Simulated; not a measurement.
# PtEu2, PBE +U: a self-consistent calculation at fixed positions

Program: an electronic-structure code (development build), plane waves with its own PAW datasets. The cell is a known structure type with other elements put in, at an estimated volume. It was generated, and needn't be a real material.

## Input

Lengths are in Å, energies in eV and positions fractional. Keys for the starting density, mixing and convergence are left out.

```yaml
crystal:
  lattice:
    - [1.97621693, 3.42290698, 0.0]
    - [-1.97621693, 3.42290698, 0.0]
    - [0.0, 0.0, 5.62077357]
  atoms:
    - { symbol: Pt, position: [0.0, 0.0, 0.0] }
    - { symbol: Eu, position: [0.3333, 0.3334, 0.227], spin: 7.0 }
    - { symbol: Eu, position: [0.6667, 0.6666, 0.773], spin: 7.0 }
kpoints:
  mp_grid: { grid: [5, 5, 3], shift: [0.0, 0.0, 0.0] }
magnetization:
  spin_polarized: true
  magnetic_field: 6.09
scf:
  occupations: { method: fermi_dirac }
hamiltonian:
  pseudopotentials: { kind: paw }
  xc: pbe
  hubbard:
    projectors: all-electron-ortho-atomic
    sites: [{ species: Eu, l: f, u_eff: 3.82 }]
basis:
  ecutwfc: 420
```

## Result

- Free energy: -30055.2535 eV per cell, -10018.4178 eV per atom (its zero depends on the PAW datasets)
- Energy extrapolated to zero smearing: -30055.2324 eV per cell
- Valence electrons: 52
- k-points at the start of the run: 24
- Spin: collinear
- Total spin moment of the cell: about 14.1 μB

Electrons near each atom are the smooth valence density's integral over a sphere (radii in Å: Pt 1.40, Eu 1.40). The spheres may overlap, only waves up to 11 Å⁻¹ are summed, and the values aren't ionic charges. The spin moments are the program's own, from other spheres that don't overlap.

| Atom | Electrons | Spin moment, μB |
|---|---|---|
| Pt 1 | 17.52 | -0.07 |
| Eu 2 | 15.24 | 6.71 |
| Eu 3 | 15.24 | 6.71 |

Long-wave Fourier components of the smooth valence density, as its integral over the cell times exp(-iG·r), in electrons:

| h k l | d, Å | Re | Im |
|---|---|---|---|
| 0 0 1 | 5.621 | 19.7 | 0.00 |
| 0 1 0 | 3.423 | 1.37 | 0.00 |
| 1 0 0 | 3.423 | 1.38 | 0.00 |
| 1 1 0 | 3.423 | 1.38 | 0.00 |
| 0 1 1 | 2.924 | -7.17 | 0.00 |
| 0 1 -1 | 2.924 | 25.6 | 0.00 |
| 1 0 1 | 2.924 | -7.17 | 0.00 |
| 1 0 -1 | 2.924 | 25.6 | 0.00 |
| 1 1 1 | 2.924 | 25.6 | 0.00 |
| 1 1 -1 | 2.924 | -7.17 | 0.00 |
| 0 0 2 | 2.810 | -7.59 | 0.00 |
| 0 1 2 | 2.172 | 10.6 | 0.00 |
| 0 1 -2 | 2.172 | 17.2 | 0.00 |
| 1 0 2 | 2.172 | 10.6 | 0.00 |

This state isn't known to be the ground state.
